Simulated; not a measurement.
# Sr2H2I2, PBE0: a self-consistent calculation at fixed positions

Program: an electronic-structure code (development build), plane waves with its own PAW datasets. The cell matches entry 9009184 of the Crystallography Open Database, at 1.002 times its volume per atom.

## Input

Lengths are in Å, energies in eV and positions fractional. Keys for the starting density, mixing and convergence are left out.

```yaml
crystal:
  lattice:
    - [4.374658, 0.0, 0.0]
    - [0.0, 4.374658, 0.0]
    - [0.0, 0.0, 8.457071]
  atoms:
    - { symbol: Sr, position: [0.0, 0.5, 0.2] }
    - { symbol: Sr, position: [0.5, 0.0, 0.8] }
    - { symbol: H, position: [0.0, 0.0, 0.0] }
    - { symbol: H, position: [0.5, 0.5, 0.0] }
    - { symbol: I, position: [0.0, 0.5, 0.7] }
    - { symbol: I, position: [0.5, 0.0, 0.3] }
kpoints:
  mp_grid: { grid: [3, 3, 1], shift: [0, 0, 0] }
magnetization:
  spin_polarized: false
scf:
  occupations: { method: fermi_dirac, width: 0.0832 }
hamiltonian:
  pseudopotentials: { kind: paw }
  xc: pbe0
basis:
  ecutwfc: 420
```

## Result

The hybrid ran on the mesh above. Its free energy and density were then corrected to a 4×4×2 mesh, by adding the change that a PBE run showed between the two meshes.

- Free energy: -22164.9260 eV per cell, -3694.1543 eV per atom (its zero depends on the PAW datasets)
- Valence electrons: 56
- k-points at the start of the run: 3
- Spin: not polarised

Electrons near each atom are the smooth valence density's integral over a sphere (radii in Å: Sr 1.40, H 0.66, I 1.40). The spheres may overlap, only waves up to 11 Å⁻¹ are summed, and the values aren't ionic charges.

| Atom | Electrons |
|---|---|
| Sr 1 | 7.96 |
| Sr 2 | 7.96 |
| H 3 | 0.61 |
| H 4 | 0.61 |
| I 5 | 15.20 |
| I 6 | 15.20 |

Long-wave Fourier components of the smooth valence density, as its integral over the cell times exp(-iG·r), in electrons:

| h k l | d, Å | Re | Im |
|---|---|---|---|
| 0 0 1 | 8.457 | -2.21 | 0.00 |
| 0 0 2 | 4.229 | -29.0 | 0.00 |
| 0 1 1 | 3.886 | 0.00 | -12.1 |
| 0 1 -1 | 3.886 | 0.00 | 12.1 |
| 1 0 1 | 3.886 | 0.00 | 12.1 |
| 1 0 -1 | 3.886 | 0.00 | -12.1 |
| 1 1 0 | 3.093 | -28.6 | 0.00 |
| 1 -1 0 | 3.093 | -28.6 | 0.00 |
| 0 1 2 | 3.040 | 0.00 | 17.6 |
| 0 1 -2 | 3.040 | 0.00 | -17.6 |
| 1 0 2 | 3.040 | 0.00 | -17.6 |
| 1 0 -2 | 3.040 | 0.00 | 17.6 |
| 1 1 1 | 2.905 | 4.92 | 0.00 |
| 1 1 -1 | 2.905 | 4.92 | 0.00 |

This state isn't known to be the ground state.
